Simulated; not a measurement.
# S6Ba2Ag2Tm2, PBE: a self-consistent calculation at fixed positions

Program: an electronic-structure code (development build), plane waves with its own PAW datasets. The cell is a known structure type with other elements put in, at an estimated volume. It was generated, and needn't be a real material.

## Input

Lengths are in Å, energies in eV and positions fractional. Keys for the starting density, mixing and convergence are left out.

```yaml
crystal:
  lattice:
    - [0.0, 4.012515, 0.0]
    - [8.666793, -2.006258, 0.0]
    - [1.94665, 0.0, -8.280096]
  atoms:
    - { symbol: S, position: [0.5, 0.0, 0.5] }
    - { symbol: S, position: [0.6764, 0.3528, 0.6986] }
    - { symbol: S, position: [0.3236, 0.6472, 0.3014] }
    - { symbol: S, position: [0.0, 0.0, 0.0] }
    - { symbol: S, position: [0.3263, 0.6526, 0.8683] }
    - { symbol: S, position: [0.6737, 0.3474, 0.1317] }
    - { symbol: Ba, position: [0.136, 0.272, 0.4315] }
    - { symbol: Ba, position: [0.864, 0.728, 0.5685] }
    - { symbol: Ag, position: [0.5138, 0.0276, 0.7911] }
    - { symbol: Ag, position: [0.4862, 0.9724, 0.2089] }
    - { symbol: Tm, position: [0.1638, 0.3276, 0.9195] }
    - { symbol: Tm, position: [0.8362, 0.6724, 0.0805] }
kpoints:
  mp_grid: { grid: [5, 2, 2], shift: [0.0, 0.0, 0.5] }
magnetization:
  spin_polarized: false
scf:
  occupations: { method: gaussian, width: 0.041 }
  lower_state_search: "off"
hamiltonian:
  pseudopotentials: { kind: paw }
  xc: pbe
basis:
  ecutwfc: 420
```

## Result

- Free energy: -58332.7146 eV per cell, -4861.0596 eV per atom (its zero depends on the PAW datasets)
- Energy extrapolated to zero smearing: -58332.6886 eV per cell
- Valence electrons: 140
- k-points at the start of the run: 10
- Spin: not polarised

Electrons near each atom are the smooth valence density's integral over a sphere (radii in Å: S 1.32, Ba 1.40, Ag 1.40, Tm 1.40). The spheres may overlap, only waves up to 11 Å⁻¹ are summed, and the values aren't ionic charges.

| Atom | Electrons |
|---|---|
| S 1 | 5.41 |
| S 2 | 5.36 |
| S 3 | 5.36 |
| S 4 | 5.34 |
| S 5 | 5.37 |
| S 6 | 5.37 |
| Ba 7 | 7.39 |
| Ba 8 | 7.39 |
| Ag 9 | 17.97 |
| Ag 10 | 17.97 |
| Tm 11 | 20.85 |
| Tm 12 | 20.85 |

Long-wave Fourier components of the smooth valence density, as its integral over the cell times exp(-iG·r), in electrons:

| h k l | d, Å | Re | Im |
|---|---|---|---|
| 0 1 0 | 8.437 | 10.8 | 0.00 |
| 0 0 1 | 8.280 | 35.3 | 0.00 |
| 0 1 1 | 6.729 | 10.3 | 0.00 |
| 0 1 -1 | 5.331 | -26.6 | 0.00 |
| 0 2 0 | 4.218 | 0.47 | 0.00 |
| 0 2 1 | 4.164 | -7.70 | 0.00 |
| 0 0 2 | 4.140 | 1.12 | 0.00 |
| 0 1 2 | 4.107 | 3.98 | 0.00 |
| 1 0 0 | 3.904 | -11.2 | 0.00 |
| 1 -1 0 | 3.904 | -11.2 | 0.00 |
| 1 0 1 | 3.605 | 16.3 | 0.00 |
| 1 -1 -1 | 3.605 | 16.3 | 0.00 |
| 1 0 -1 | 3.461 | 0.85 | 0.00 |
| 1 -1 1 | 3.461 | 0.85 | 0.00 |

This state isn't known to be the ground state.
